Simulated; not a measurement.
# BrDyBi2O4, r2SCAN: a self-consistent calculation at fixed positions

Program: an electronic-structure code (development build), plane waves with its own PAW datasets. The cell is a known structure type with other elements put in, at an estimated volume. It was generated, and needn't be a real material.

## Input

Lengths are in Å, energies in eV and positions fractional. Keys for the starting density, mixing and convergence are left out.

```yaml
crystal:
  lattice:
    - [3.87596099, 0.0, 0.0]
    - [0.0, 3.87596099, 0.0]
    - [0.0, 0.0, 9.11769231]
  atoms:
    - { symbol: Br, position: [0.0, 0.0, 0.5] }
    - { symbol: Dy, position: [0.0, 0.0, 0.0] }
    - { symbol: Bi, position: [0.5, 0.5, 0.7256] }
    - { symbol: Bi, position: [0.5, 0.5, 0.2744] }
    - { symbol: O, position: [0.5, 0.0, 0.841] }
    - { symbol: O, position: [0.0, 0.5, 0.841] }
    - { symbol: O, position: [0.5, 0.0, 0.159] }
    - { symbol: O, position: [0.0, 0.5, 0.159] }
kpoints:
  mp_grid: { grid: [5, 5, 2], shift: [0.0, 0.0, 0.0] }
magnetization:
  spin_polarized: false
scf:
  occupations: { method: fermi_dirac, width: 0.0841 }
  lower_state_search: standard
hamiltonian:
  pseudopotentials: { kind: paw }
  xc: r2scan
basis:
  ecutwfc: 500
```

## Result

- Free energy: -40508.9304 eV per cell, -5063.6163 eV per atom (its zero depends on the PAW datasets)
- Energy extrapolated to zero smearing: -40508.8273 eV per cell
- Valence electrons: 81
- k-points at the start of the run: 26 (the crystal's symmetry wasn't imposed)
- Spin: not polarised

Electrons near each atom are the smooth valence density's integral over a sphere (radii in Å: Br 1.40, Dy 1.40, Bi 1.40, O 0.95). The spheres may overlap, only waves up to 11 Å⁻¹ are summed, and the values aren't ionic charges.

| Atom | Electrons |
|---|---|
| Br 1 | 6.12 |
| Dy 2 | 17.76 |
| Bi 3 | 12.76 |
| Bi 4 | 12.76 |
| O 5 | 5.74 |
| O 6 | 5.73 |
| O 7 | 5.74 |
| O 8 | 5.73 |

Long-wave Fourier components of the smooth valence density, as its integral over the cell times exp(-iG·r), in electrons:

| h k l | d, Å | Re | Im |
|---|---|---|---|
| 0 0 1 | 9.118 | 20.8 | 0.00 |
| 0 0 2 | 4.559 | -8.98 | 0.00 |
| 0 1 0 | 3.876 | -0.57 | 0.00 |
| 1 0 0 | 3.876 | -0.59 | 0.00 |
| 0 1 1 | 3.567 | 13.2 | 0.00 |
| 0 1 -1 | 3.567 | 13.2 | 0.00 |
| 1 0 1 | 3.567 | 13.2 | 0.00 |
| 1 0 -1 | 3.567 | 13.2 | 0.00 |
| 0 0 3 | 3.039 | -1.28 | 0.00 |
| 0 1 2 | 2.953 | 29.9 | 0.00 |
| 0 1 -2 | 2.953 | 29.9 | 0.00 |
| 1 0 2 | 2.953 | 29.9 | 0.00 |
| 1 0 -2 | 2.953 | 29.9 | 0.00 |
| 1 1 0 | 2.741 | 11.2 | 0.00 |

This state isn't known to be the ground state.
